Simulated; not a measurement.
# F6KAgCs2, a composed functional: a self-consistent calculation at fixed positions

Program: an electronic-structure code (development build), plane waves with its own PAW datasets. The cell is strained, with displaced atoms. It was generated, and needn't be a real material.

## Input

Lengths are in Å, energies in eV and positions fractional. Keys for the starting density, mixing and convergence are left out.

```yaml
crystal:
  lattice:
    - [-0.045835, 4.721946, 4.689921]
    - [4.655485, -0.025262, 4.669348]
    - [4.611636, 4.657524, 0.018587]
  atoms:
    - { symbol: F, position: [0.785928, 0.221213, 0.231591] }
    - { symbol: F, position: [0.233886, 0.77013, 0.229808] }
    - { symbol: F, position: [0.225503, 0.764927, 0.77604] }
    - { symbol: F, position: [0.762783, 0.239664, 0.772442] }
    - { symbol: F, position: [0.244912, 0.22075, 0.763125] }
    - { symbol: F, position: [0.779302, 0.765566, 0.223943] }
    - { symbol: K, position: [0.496164, 0.502935, 0.507977] }
    - { symbol: Ag, position: [0.99982, 0.992543, 0.01315] }
    - { symbol: Cs, position: [0.247766, 0.243552, 0.259509] }
    - { symbol: Cs, position: [0.750709, 0.737431, 0.759762] }
kpoints:
  mp_grid: { grid: [4, 4, 4], shift: [0.5, 0.5, 0.5] }
magnetization:
  spin_polarized: false
scf:
  occupations: { method: fermi_dirac, width: 0.049 }
  lower_state_search: "off"
hamiltonian:
  pseudopotentials: { kind: paw }
  xc: { exchange: { rpw86: 0.8, rpbe: 0.2 }, correlation: pbesol }
basis:
  ecutwfc: 420
```

## Result

- Free energy: -25548.1175 eV per cell, -2554.8118 eV per atom (its zero depends on the PAW datasets)
- Energy extrapolated to zero smearing: -25548.0628 eV per cell
- Valence electrons: 88
- k-points at the start of the run: 32
- Spin: not polarised

Electrons near each atom are the smooth valence density's integral over a sphere (radii in Å: F 0.96, K 1.40, Ag 1.40, Cs 1.40). The spheres may overlap, only waves up to 11 Å⁻¹ are summed, and the values aren't ionic charges.

| Atom | Electrons |
|---|---|
| F 1 | 6.64 |
| F 2 | 6.64 |
| F 3 | 6.63 |
| F 4 | 6.62 |
| F 5 | 6.62 |
| F 6 | 6.64 |
| K 7 | 7.91 |
| Ag 8 | 17.92 |
| Cs 9 | 6.66 |
| Cs 10 | 6.67 |

Long-wave Fourier components of the smooth valence density, as the integral over the cell of the density times exp(-iG·r), in electrons:

| h k l | d, Å | Re | Im |
|---|---|---|---|
| 1 0 0 | 5.450 | 14.3 | -0.35 |
| 0 1 0 | 5.418 | 13.7 | 0.97 |
| 1 1 1 | 5.379 | 13.6 | -0.28 |
| 0 0 1 | 5.351 | 14.2 | -0.92 |
| 1 0 1 | 4.702 | 24.4 | -2.10 |
| 1 1 0 | 4.670 | 24.6 | 0.32 |
| 0 1 1 | 4.656 | 24.7 | -0.66 |
| 1 -1 0 | 3.340 | 15.2 | -1.75 |
| 2 1 1 | 3.327 | 14.9 | -0.13 |
| 0 1 -1 | 3.300 | 14.7 | 3.74 |
| 1 0 -1 | 3.298 | 15.2 | 3.61 |
| 1 2 1 | 3.297 | 14.9 | -1.28 |
| 1 1 2 | 3.277 | 14.7 | -1.05 |
| 2 0 1 | 2.853 | 7.19 | -1.36 |

This state isn't known to be the ground state.
